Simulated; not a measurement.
# Mg2Cu3O6, PBE +U: a self-consistent calculation at fixed positions

Program: an electronic-structure code (development build), plane waves with its own PAW datasets. The cell is a crystal's, with a point defect. It was generated, and needn't be a real material.

## Input

Lengths are in Å, energies in eV and positions fractional. Keys for the starting density, mixing and convergence are left out.

```yaml
crystal:
  lattice:
    - [4.010104, 0.057508, -0.047482]
    - [0.134425, 9.515645, -0.001926]
    - [-0.037867, -0.000657, 3.287455]
  atoms:
    - { symbol: Mg, position: [0.253163, 0.257327, 0.375816] }
    - { symbol: Mg, position: [0.752268, 0.758168, 0.655393] }
    - { symbol: Cu, position: [0.73757, 0.090972, 0.808365], spin: 1.0 }
    - { symbol: Cu, position: [0.760207, 0.398055, 0.860354], spin: 1.0 }
    - { symbol: Cu, position: [0.232992, 0.911289, 0.176885], spin: 1.0 }
    - { symbol: O, position: [0.730913, 0.258432, 0.436202] }
    - { symbol: O, position: [0.24902, 0.758466, 0.55004] }
    - { symbol: O, position: [0.251183, 0.082909, 0.889689] }
    - { symbol: O, position: [0.220406, 0.403302, 0.858476] }
    - { symbol: O, position: [0.729129, 0.916635, 0.162297] }
    - { symbol: O, position: [0.736288, 0.601906, 0.130808] }
kpoints:
  mp_grid: { grid: [5, 2, 6], shift: [0.0, 0.5, 0.0] }
magnetization:
  spin_polarized: true
scf:
  occupations: { method: fermi_dirac }
hamiltonian:
  pseudopotentials: { kind: paw }
  xc: pbe
  hubbard:
    projectors: all-electron-ortho-atomic
    sites: [{ species: Cu, l: d, u_eff: 2.31 }]
total_charge: -2
basis:
  ecutwfc: 420
```

## Result

- Free energy: -27106.6968 eV per cell, -2464.2452 eV per atom (its zero depends on the PAW datasets)
- Energy extrapolated to zero smearing: -27106.6294 eV per cell
- Valence electrons: 115
- k-points at the start of the run: 30
- Spin: collinear
- Total spin moment of the cell: about 1.3 μB

Electrons near each atom are the smooth valence density's integral over a sphere (radii in Å: Mg 1.40, Cu 1.40, O 0.95). The spheres may overlap, only waves up to 11 Å⁻¹ are summed, and the values aren't ionic charges. The spin moments are the program's own, from other spheres that don't overlap.

| Atom | Electrons | Spin moment, μB |
|---|---|---|
| Mg 1 | 9.67 | 0.00 |
| Mg 2 | 9.52 | 0.00 |
| Cu 3 | 18.98 | 0.29 |
| Cu 4 | 19.08 | 0.12 |
| Cu 5 | 19.30 | 0.08 |
| O 6 | 5.78 | 0.06 |
| O 7 | 5.68 | 0.10 |
| O 8 | 5.73 | 0.09 |
| O 9 | 5.69 | 0.04 |
| O 10 | 5.73 | 0.07 |
| O 11 | 5.53 | 0.37 |

Long-wave Fourier components of the smooth valence density, as its integral over the cell times exp(-iG·r), in electrons:

| h k l | d, Å | Re | Im |
|---|---|---|---|
| 0 1 0 | 9.513 | 16.9 | -11.0 |
| 0 2 0 | 4.756 | 0.64 | 18.5 |
| 1 0 0 | 4.008 | 0.65 | 16.0 |
| 1 1 0 | 3.732 | 8.63 | -11.6 |
| 1 -1 0 | 3.657 | -11.3 | -13.0 |
| 0 0 1 | 3.287 | 15.8 | 11.9 |
| 0 3 0 | 3.171 | 4.17 | -14.0 |
| 1 2 0 | 3.109 | 14.1 | 7.59 |
| 0 1 1 | 3.107 | 17.1 | -13.5 |
| 0 1 -1 | 3.107 | -11.7 | 4.55 |
| 1 -2 0 | 3.023 | -12.1 | -0.43 |
| 0 2 1 | 2.704 | 40.0 | 8.87 |
| 0 2 -1 | 2.704 | 16.0 | 4.40 |
| 1 0 -1 | 2.571 | 31.5 | 7.80 |

This state isn't known to be the ground state.
